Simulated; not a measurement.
# Cs2Gd2Mn2Sb6, r2SCAN: a self-consistent calculation at fixed positions

Program: an electronic-structure code (development build), plane waves with its own PAW datasets. The cell is a known structure type with other elements put in, then strained and with its atoms displaced. It was generated, and needn't be a real material.

## Input

Lengths are in Å, energies in eV and positions fractional. Keys for the starting density, mixing and convergence are left out.

```yaml
crystal:
  lattice:
    - [4.201902, 0.002238, -0.008534]
    - [2.096787, -7.867564, 0.007216]
    - [0.022443, 0.016231, -11.061115]
  atoms:
    - { symbol: Cs, position: [0.757317, 0.524157, 0.757504] }
    - { symbol: Cs, position: [0.252547, 0.469585, 0.254298] }
    - { symbol: Gd, position: [0.997724, 0.991076, 0.996813] }
    - { symbol: Gd, position: [0.990497, 0.995986, 0.507287] }
    - { symbol: Mn, position: [0.474028, 0.079323, 0.753572] }
    - { symbol: Mn, position: [0.538626, 0.914846, 0.247457] }
    - { symbol: Sb, position: [0.37332, 0.233354, 0.95051] }
    - { symbol: Sb, position: [0.596381, 0.767599, 0.449562] }
    - { symbol: Sb, position: [0.64262, 0.742703, 0.055399] }
    - { symbol: Sb, position: [0.382818, 0.232766, 0.545923] }
    - { symbol: Sb, position: [0.070916, 0.885438, 0.74936] }
    - { symbol: Sb, position: [0.935278, 0.114831, 0.252837] }
kpoints:
  mp_grid: { grid: [5, 3, 2], shift: [0.0, 0.5, 0.5] }
magnetization:
  spin_polarized: false
scf:
  occupations: { method: fermi_dirac }
  lower_state_search: standard
hamiltonian:
  pseudopotentials: { kind: paw }
  xc: r2scan
basis:
  ecutwfc: 500
```

## Result

- Free energy: -76851.5090 eV per cell, -6404.2924 eV per atom (its zero depends on the PAW datasets)
- Energy extrapolated to zero smearing: -76851.2672 eV per cell
- Valence electrons: 174
- k-points at the start of the run: 15
- Spin: not polarised

Electrons near each atom are the smooth valence density's integral over a sphere (radii in Å: Cs 1.40, Gd 1.40, Mn 1.40, Sb 1.40). The spheres may overlap, only waves up to 11 Å⁻¹ are summed, and the values aren't ionic charges.

| Atom | Electrons |
|---|---|
| Cs 1 | 6.71 |
| Cs 2 | 6.72 |
| Gd 3 | 16.03 |
| Gd 4 | 16.12 |
| Mn 5 | 14.49 |
| Mn 6 | 14.47 |
| Sb 7 | 13.26 |
| Sb 8 | 13.27 |
| Sb 9 | 13.24 |
| Sb 10 | 13.24 |
| Sb 11 | 13.36 |
| Sb 12 | 13.27 |

Long-wave Fourier components of the smooth valence density, as its integral over the cell times exp(-iG·r), in electrons:

| h k l | d, Å | Re | Im |
|---|---|---|---|
| 0 0 1 | 11.061 | 0.18 | 0.23 |
| 0 1 0 | 7.869 | 67.0 | 1.53 |
| 0 1 -1 | 6.421 | -12.1 | -1.18 |
| 0 1 1 | 6.403 | 8.23 | 2.51 |
| 0 0 2 | 5.530 | 6.26 | 0.52 |
| 0 1 -2 | 4.531 | -0.64 | 0.01 |
| 0 1 2 | 4.519 | 2.98 | 0.09 |
| 1 0 0 | 4.061 | -9.31 | 1.13 |
| 1 1 0 | 4.059 | -10.1 | 0.69 |
| 0 2 0 | 3.934 | 6.59 | -0.32 |
| 1 0 1 | 3.818 | 15.6 | 2.59 |
| 1 1 1 | 3.814 | -15.6 | 1.23 |
| 1 1 -1 | 3.806 | 11.8 | -0.98 |
| 1 0 -1 | 3.806 | -11.8 | 0.16 |

This state isn't known to be the ground state.
